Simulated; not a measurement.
# PbCl3Cs, a composed functional: a self-consistent calculation at fixed positions

Program: an electronic-structure code (development build), plane waves with its own PAW datasets. The cell is strained, with displaced atoms. It was generated, and needn't be a real material.

## Input

Lengths are in Å, energies in eV and positions fractional. Keys for the starting density, mixing and convergence are left out.

```yaml
crystal:
  lattice:
    - [5.526633, 0.000594, -0.006848]
    - [0.000594, 5.651346, 0.067589]
    - [-0.006848, 0.067589, 5.628243]
  atoms:
    - { symbol: Pb, position: [0.50719, 0.496381, 0.500976] }
    - { symbol: Cl, position: [0.992776, 0.4937, 0.504141] }
    - { symbol: Cl, position: [0.498419, 0.003099, 0.500343] }
    - { symbol: Cl, position: [0.495716, 0.497032, 0.009039] }
    - { symbol: Cs, position: [0.995957, 0.002712, 0.007707] }
kpoints:
  mp_grid: { grid: [2, 2, 2], shift: [0, 0, 0] }
magnetization:
  spin_polarized: false
scf:
  occupations: { method: fermi_dirac, width: 0.0444 }
hamiltonian:
  pseudopotentials: { kind: paw }
  xc:
    exchange: pbe
    correlation: pbe
    exx: { coeff: 0.179, omega: 0.162 }
basis:
  ecutwfc: 420
```

## Result

The hybrid ran on the mesh above. Its free energy and density were then corrected to a 3×3×3 mesh, by adding the change that a PBE run showed between the two meshes.

- Free energy: -20830.9855 eV per cell, -4166.1971 eV per atom (its zero depends on the PAW datasets)
- Valence electrons: 44
- k-points at the start of the run: 8
- Spin: not polarised

Electrons near each atom are the smooth valence density's integral over a sphere (radii in Å: Pb 1.40, Cl 1.28, Cs 1.40). The spheres may overlap, only waves up to 11 Å⁻¹ are summed, and the values aren't ionic charges.

| Atom | Electrons |
|---|---|
| Pb 1 | 11.85 |
| Cl 2 | 6.25 |
| Cl 3 | 6.22 |
| Cl 4 | 6.22 |
| Cs 5 | 6.67 |

Long-wave Fourier components of the smooth valence density, as its integral over the cell times exp(-iG·r), in electrons:

| h k l | d, Å | Re | Im |
|---|---|---|---|
| 0 1 0 | 5.650 | -10.8 | -0.82 |
| 0 0 1 | 5.627 | -10.8 | -0.40 |
| 1 0 0 | 5.527 | -10.8 | 0.70 |
| 0 1 1 | 4.036 | 9.23 | 0.20 |
| 1 1 0 | 3.951 | 9.09 | -0.32 |
| 1 -1 0 | 3.950 | 9.05 | -0.56 |
| 1 0 -1 | 3.948 | 9.08 | -0.70 |
| 0 1 -1 | 3.940 | 9.06 | 0.45 |
| 1 0 1 | 3.938 | 9.04 | -0.49 |
| 1 -1 -1 | 3.262 | 7.31 | 1.31 |
| 1 1 1 | 3.257 | 7.29 | 0.23 |
| 1 1 -1 | 3.211 | 7.04 | 1.12 |
| 1 -1 1 | 3.205 | 7.09 | 0.40 |
| 0 2 0 | 2.825 | 19.3 | 0.46 |

This state isn't known to be the ground state.
